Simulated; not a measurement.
# Cu2MgSe2, PBE: a self-consistent calculation at fixed positions

Program: an electronic-structure code (development build), plane waves with its own PAW datasets. The cell is a known structure type with other elements put in, then strained and with its atoms displaced. It was generated, and needn't be a real material.

## Input

Lengths are in Å, energies in eV and positions fractional. Keys for the starting density, mixing and convergence are left out.

```yaml
crystal:
  lattice:
    - [1.979623, 3.439886, 0.053714]
    - [-1.8765, 3.380348, 0.00978]
    - [0.072736, 0.060691, 6.420602]
  atoms:
    - { symbol: Cu, position: [0.342847, 0.31932, 0.379331] }
    - { symbol: Cu, position: [0.622693, 0.714572, 0.641881] }
    - { symbol: Mg, position: [0.985698, 0.999314, 0.992491] }
    - { symbol: Se, position: [0.337815, 0.342469, 0.750361] }
    - { symbol: Se, position: [0.641326, 0.690945, 0.242997] }
kpoints:
  mp_grid: { grid: [5, 5, 3], shift: [0.5, 0.0, 0.0] }
magnetization:
  spin_polarized: false
scf:
  occupations: { method: fermi_dirac }
  lower_state_search: "off"
hamiltonian:
  pseudopotentials: { kind: paw }
  xc: pbe
basis:
  ecutwfc: 420
```

## Result

- Free energy: -26114.1609 eV per cell, -5222.8322 eV per atom (its zero depends on the PAW datasets)
- Energy extrapolated to zero smearing: -26114.1605 eV per cell
- Valence electrons: 80
- k-points at the start of the run: 38
- Spin: not polarised

Electrons near each atom are the smooth valence density's integral over a sphere (radii in Å: Cu 1.40, Mg 1.40, Se 1.40). The spheres may overlap, only waves up to 11 Å⁻¹ are summed, and the values aren't ionic charges.

| Atom | Electrons |
|---|---|
| Cu 1 | 18.79 |
| Cu 2 | 18.87 |
| Mg 3 | 8.90 |
| Se 4 | 15.45 |
| Se 5 | 15.33 |

Long-wave Fourier components of the smooth valence density, as its integral over the cell times exp(-iG·r), in electrons:

| h k l | d, Å | Re | Im |
|---|---|---|---|
| 0 0 1 | 6.419 | -14.4 | 2.02 |
| 1 1 0 | 3.409 | -19.5 | 1.10 |
| 1 0 0 | 3.399 | -25.7 | -2.34 |
| 0 1 0 | 3.312 | -13.0 | 2.20 |
| 0 0 2 | 3.209 | -17.8 | 0.06 |
| 1 0 1 | 3.040 | 20.6 | 2.33 |
| 1 1 1 | 3.033 | 15.9 | -0.49 |
| 1 1 -1 | 2.988 | 18.1 | -1.36 |
| 1 0 -1 | 2.969 | 17.6 | 4.56 |
| 0 1 -1 | 2.956 | 14.1 | 1.12 |
| 0 1 1 | 2.931 | 12.1 | 1.17 |
| 1 0 2 | 2.368 | 38.4 | 1.83 |
| 1 1 2 | 2.358 | -6.81 | 3.93 |
| 0 1 -2 | 2.317 | -9.72 | -2.27 |

This state isn't known to be the ground state.
